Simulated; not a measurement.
# ZnPbLi2, a composed functional: a self-consistent calculation at fixed positions

Program: an electronic-structure code (development build), plane waves with its own PAW datasets. The cell is a known structure type with other elements put in, then strained and with its atoms displaced. It was generated, and needn't be a real material.

## Input

Lengths are in Å, energies in eV and positions fractional. Keys for the starting density, mixing and convergence are left out.

```yaml
crystal:
  lattice:
    - [-0.001892, 3.276603, 3.384124]
    - [3.349803, -0.059995, 3.442227]
    - [3.335095, 3.319997, -0.045287]
  atoms:
    - { symbol: Zn, position: [0.068798, 0.981236, 0.938524] }
    - { symbol: Pb, position: [0.531336, 0.453847, 0.524795] }
    - { symbol: Li, position: [0.241429, 0.233602, 0.283789] }
    - { symbol: Li, position: [0.788295, 0.752677, 0.746452] }
kpoints:
  mp_grid: { grid: [3, 3, 3], shift: [0, 0, 0] }
magnetization:
  spin_polarized: false
scf:
  occupations: { method: fermi_dirac, width: 0.0229 }
hamiltonian:
  pseudopotentials: { kind: paw }
  xc:
    exchange: pbe
    correlation: pbe
    exx: { coeff: 0.252, omega: 0.181 }
basis:
  ecutwfc: 420
```

## Result

The hybrid ran on the mesh above. Its free energy and density were then corrected to a 5×5×5 mesh, by adding the change that a PBE run showed between the two meshes.

- Free energy: -15639.1945 eV per cell, -3909.7986 eV per atom (its zero depends on the PAW datasets)
- Valence electrons: 32
- k-points at the start of the run: 14
- Spin: not polarised

Electrons near each atom are the smooth valence density's integral over a sphere (radii in Å: Zn 1.40, Pb 1.40, Li 1.40). The spheres may overlap, only waves up to 11 Å⁻¹ are summed, and the values aren't ionic charges.

| Atom | Electrons |
|---|---|
| Zn 1 | 10.98 |
| Pb 2 | 12.10 |
| Li 3 | 2.74 |
| Li 4 | 2.73 |

Long-wave Fourier components of the smooth valence density, as its integral over the cell times exp(-iG·r), in electrons:

| h k l | d, Å | Re | Im |
|---|---|---|---|
| 0 1 0 | 3.940 | 0.64 | -1.59 |
| 0 0 1 | 3.917 | -1.03 | 5.14 |
| 1 0 0 | 3.851 | 0.07 | -2.21 |
| 1 1 1 | 3.848 | -0.31 | 1.34 |
| 1 1 0 | 3.435 | 13.2 | -1.82 |
| 0 1 1 | 3.343 | 12.2 | 5.66 |
| 1 0 1 | 3.327 | 12.8 | -2.52 |
| 0 1 -1 | 2.427 | 15.5 | 0.93 |
| 1 2 1 | 2.400 | 15.9 | 2.34 |
| 1 0 -1 | 2.391 | 13.7 | -5.61 |
| 1 -1 0 | 2.364 | 14.2 | -6.80 |
| 2 1 1 | 2.354 | 15.1 | -4.70 |
| 1 1 2 | 2.353 | 15.0 | 1.26 |
| 1 2 0 | 2.081 | 1.48 | -2.97 |

This state isn't known to be the ground state.
